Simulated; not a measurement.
# F8Rh2Cu2Pt, a composed functional: a self-consistent calculation at fixed positions

Program: an electronic-structure code (development build), plane waves with its own PAW datasets. The cell is a crystal's, with a point defect. It was generated, and needn't be a real material.

## Input

Lengths are in Å, energies in eV and positions fractional. Keys for the starting density, mixing and convergence are left out.

```yaml
crystal:
  lattice:
    - [4.165073, -0.011148, 0.013061]
    - [2.099935, -6.463756, 0.037012]
    - [-0.016198, 0.02422, -5.307311]
  atoms:
    - { symbol: F, position: [0.950488, 0.141033, 0.977972] }
    - { symbol: F, position: [0.074569, 0.878903, 0.468439] }
    - { symbol: F, position: [0.476961, 0.042775, 0.667064] }
    - { symbol: F, position: [0.533537, 0.967479, 0.155229] }
    - { symbol: F, position: [0.327425, 0.388894, 0.73404] }
    - { symbol: F, position: [0.692609, 0.60677, 0.2622] }
    - { symbol: F, position: [0.321083, 0.349732, 0.233942] }
    - { symbol: F, position: [0.687132, 0.645809, 0.728626] }
    - { symbol: Rh, position: [0.11832, 0.71887, 0.997145] }
    - { symbol: Rh, position: [0.888332, 0.27566, 0.50834] }
    - { symbol: Cu, position: [0.419323, 0.184883, 0.985789] }
    - { symbol: Cu, position: [0.599954, 0.811175, 0.483283] }
    - { symbol: Pt, position: [0.806512, 0.431075, 0.001002] }
kpoints:
  mp_grid: { grid: [5, 3, 4], shift: [0.5, 0.0, 0.0] }
magnetization:
  spin_polarized: false
scf:
  occupations: { method: fermi_dirac, width: 0.0412 }
  lower_state_search: "off"
hamiltonian:
  pseudopotentials: { kind: paw }
  xc:
    exchange: { pbe: { weight: 1.0, kappa: 0.665, mu: 0.1422 } }
    correlation: pbe
basis:
  ecutwfc: 420
```

## Result

- Free energy: -44649.4113 eV per cell, -3434.5701 eV per atom (its zero depends on the PAW datasets)
- Energy extrapolated to zero smearing: -44649.3368 eV per cell
- Valence electrons: 146
- k-points at the start of the run: 31
- Spin: not polarised

Electrons near each atom are the smooth valence density's integral over a sphere (radii in Å: F 0.96, Rh 1.40, Cu 1.40, Pt 1.40). The spheres may overlap, only waves up to 11 Å⁻¹ are summed, and the values aren't ionic charges.

| Atom | Electrons |
|---|---|
| F 1 | 6.79 |
| F 2 | 6.64 |
| F 3 | 6.75 |
| F 4 | 6.80 |
| F 5 | 6.67 |
| F 6 | 6.91 |
| F 7 | 6.77 |
| F 8 | 6.82 |
| Rh 9 | 15.71 |
| Rh 10 | 15.67 |
| Cu 11 | 20.77 |
| Cu 12 | 20.27 |
| Pt 13 | 17.75 |

Long-wave Fourier components of the smooth valence density, as its integral over the cell times exp(-iG·r), in electrons:

| h k l | d, Å | Re | Im |
|---|---|---|---|
| 0 1 0 | 6.458 | -2.39 | -7.82 |
| 0 0 1 | 5.307 | 14.1 | 0.52 |
| 0 1 -1 | 4.119 | -16.7 | -17.7 |
| 0 1 1 | 4.082 | -6.27 | -18.4 |
| 1 1 0 | 3.970 | -22.1 | -12.2 |
| 1 0 0 | 3.958 | -13.7 | 13.3 |
| 0 2 0 | 3.229 | -26.3 | 7.14 |
| 1 1 -1 | 3.192 | 3.23 | 20.3 |
| 1 0 -1 | 3.177 | 0.84 | -15.6 |
| 1 0 1 | 3.168 | 5.39 | -16.1 |
| 1 1 1 | 3.166 | -1.16 | 21.2 |
| 1 2 0 | 3.002 | -6.84 | 8.92 |
| 1 -1 0 | 2.986 | -5.45 | -8.47 |
| 0 2 -1 | 2.770 | -1.12 | -25.0 |

This state isn't known to be the ground state.
